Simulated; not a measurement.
# Mg2TlCl, r2SCAN: a self-consistent calculation at fixed positions

Program: an electronic-structure code (development build), plane waves with its own PAW datasets. The cell is a known structure type with other elements put in, at an estimated volume, with no exact symmetry. It was generated, and needn't be a real material.

## Input

Lengths are in Å, energies in eV and positions fractional. Keys for the starting density, mixing and convergence are left out.

```yaml
crystal:
  lattice:
    - [0.00938744, 3.54023352, 3.5447816]
    - [3.55963147, 0.00573002, 3.54843902]
    - [3.56328297, 3.54754342, 0.00207853]
  atoms:
    - { symbol: Mg, position: [0.234451, 0.228681, 0.259872] }
    - { symbol: Mg, position: [0.750138, 0.739944, 0.728805] }
    - { symbol: Tl, position: [0.007612, 0.973765, 0.006296] }
    - { symbol: Cl, position: [0.495078, 0.484369, 0.531094] }
kpoints:
  mp_grid: { grid: [5, 5, 5], shift: [0.5, 0.5, 0.0] }
magnetization:
  spin_polarized: false
scf:
  occupations: { method: fermi_dirac }
  lower_state_search: "off"
hamiltonian:
  pseudopotentials: { kind: paw }
  xc: r2scan
basis:
  ecutwfc: 500
```

## Result

- Free energy: -16395.5360 eV per cell, -4098.8840 eV per atom (its zero depends on the PAW datasets)
- Energy extrapolated to zero smearing: -16395.4758 eV per cell
- Valence electrons: 40
- k-points at the start of the run: 63
- Spin: not polarised

Electrons near each atom are the smooth valence density's integral over a sphere (radii in Å: Mg 1.40, Tl 1.40, Cl 1.28). The spheres may overlap, only waves up to 11 Å⁻¹ are summed, and the values aren't ionic charges.

| Atom | Electrons |
|---|---|
| Mg 1 | 8.75 |
| Mg 2 | 8.76 |
| Tl 3 | 11.42 |
| Cl 4 | 6.25 |

Long-wave Fourier components of the smooth valence density, as its integral over the cell times exp(-iG·r), in electrons:

| h k l | d, Å | Re | Im |
|---|---|---|---|
| 1 1 1 | 4.103 | 4.39 | 1.06 |
| 0 0 1 | 4.100 | 2.68 | 0.53 |
| 0 1 0 | 4.094 | 4.65 | 1.07 |
| 1 0 0 | 4.089 | 4.97 | -0.55 |
| 0 1 1 | 3.557 | -2.51 | -1.39 |
| 1 1 0 | 3.546 | -2.48 | -0.69 |
| 1 0 1 | 3.541 | -2.62 | -2.67 |
| 1 1 2 | 2.514 | 20.6 | 2.29 |
| 1 2 1 | 2.513 | 20.5 | 4.99 |
| 1 0 -1 | 2.509 | 20.8 | 0.73 |
| 0 1 -1 | 2.506 | 20.7 | 2.69 |
| 2 1 1 | 2.505 | 20.7 | 3.02 |
| 1 -1 0 | 2.505 | 20.9 | -1.98 |
| 1 2 2 | 2.146 | 1.59 | 0.88 |

This state isn't known to be the ground state.
